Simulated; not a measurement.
# Fe2MnSi, a composed functional: a self-consistent calculation at fixed positions

Program: an electronic-structure code (development build), plane waves with its own PAW datasets. The cell is a crystal's, with a point defect. It was generated, and needn't be a real material.

## Input

Lengths are in Å, energies in eV and positions fractional. Keys for the starting density, mixing and convergence are left out.

```yaml
crystal:
  lattice:
    - [0.088717, 2.847577, 2.787746]
    - [3.045956, 0.030266, 2.846197]
    - [3.032262, 2.892334, 0.04396]
  atoms:
    - { symbol: Fe, position: [0.991995, 0.994132, 0.05732] }
    - { symbol: Mn, position: [0.311541, 0.28165, 0.183496] }
    - { symbol: Fe, position: [0.717836, 0.768934, 0.743251] }
    - { symbol: Si, position: [0.567183, 0.442092, 0.484403] }
kpoints:
  mp_grid: { grid: [3, 3, 3], shift: [0, 0, 0] }
magnetization:
  spin_polarized: false
scf:
  occupations: { method: gaussian, width: 0.1067 }
hamiltonian:
  pseudopotentials: { kind: paw }
  xc:
    exchange: pbe
    correlation: pbe
    exx: { coeff: 0.133, omega: 0.158 }
basis:
  ecutwfc: 420
```

## Result

The hybrid ran on the mesh above. Its free energy and density were then corrected to a 6×5×5 mesh, by adding the change that a PBE run showed between the two meshes.

- Free energy: -13490.3699 eV per cell, -3372.5925 eV per atom (its zero depends on the PAW datasets)
- Valence electrons: 51
- k-points at the start of the run: 14
- Spin: not polarised

Electrons near each atom are the smooth valence density's integral over a sphere (radii in Å: Fe 1.40, Mn 1.40, Si 1.40). The spheres may overlap, only waves up to 11 Å⁻¹ are summed, and the values aren't ionic charges.

| Atom | Electrons |
|---|---|
| Fe 1 | 16.13 |
| Mn 2 | 15.03 |
| Fe 3 | 16.15 |
| Si 4 | 3.78 |

Long-wave Fourier components of the smooth valence density, as the integral over the cell of the density times exp(-iG·r), in electrons:

| h k l | d, Å | Re | Im |
|---|---|---|---|
| 1 1 1 | 3.383 | 13.7 | -4.47 |
| 0 1 0 | 3.340 | 10.1 | 1.11 |
| 0 0 1 | 3.317 | 13.9 | -2.40 |
| 1 0 0 | 3.251 | 4.18 | 2.78 |
| 0 1 1 | 2.993 | -9.81 | -4.54 |
| 1 0 1 | 2.854 | -9.43 | -6.79 |
| 1 1 0 | 2.794 | -7.42 | 5.55 |
| 1 1 2 | 2.092 | 23.2 | -1.79 |
| 1 2 1 | 2.079 | 24.3 | -4.71 |
| 1 -1 0 | 2.039 | 24.0 | 1.34 |
| 1 0 -1 | 2.007 | 21.1 | -0.66 |
| 0 1 -1 | 2.002 | 22.0 | -2.40 |
| 2 1 1 | 1.991 | 22.2 | -3.05 |
| 1 2 2 | 1.815 | 6.34 | -3.34 |

This state isn't known to be the ground state. Spin polarisation was switched off, and a magnetic state may lie much lower.
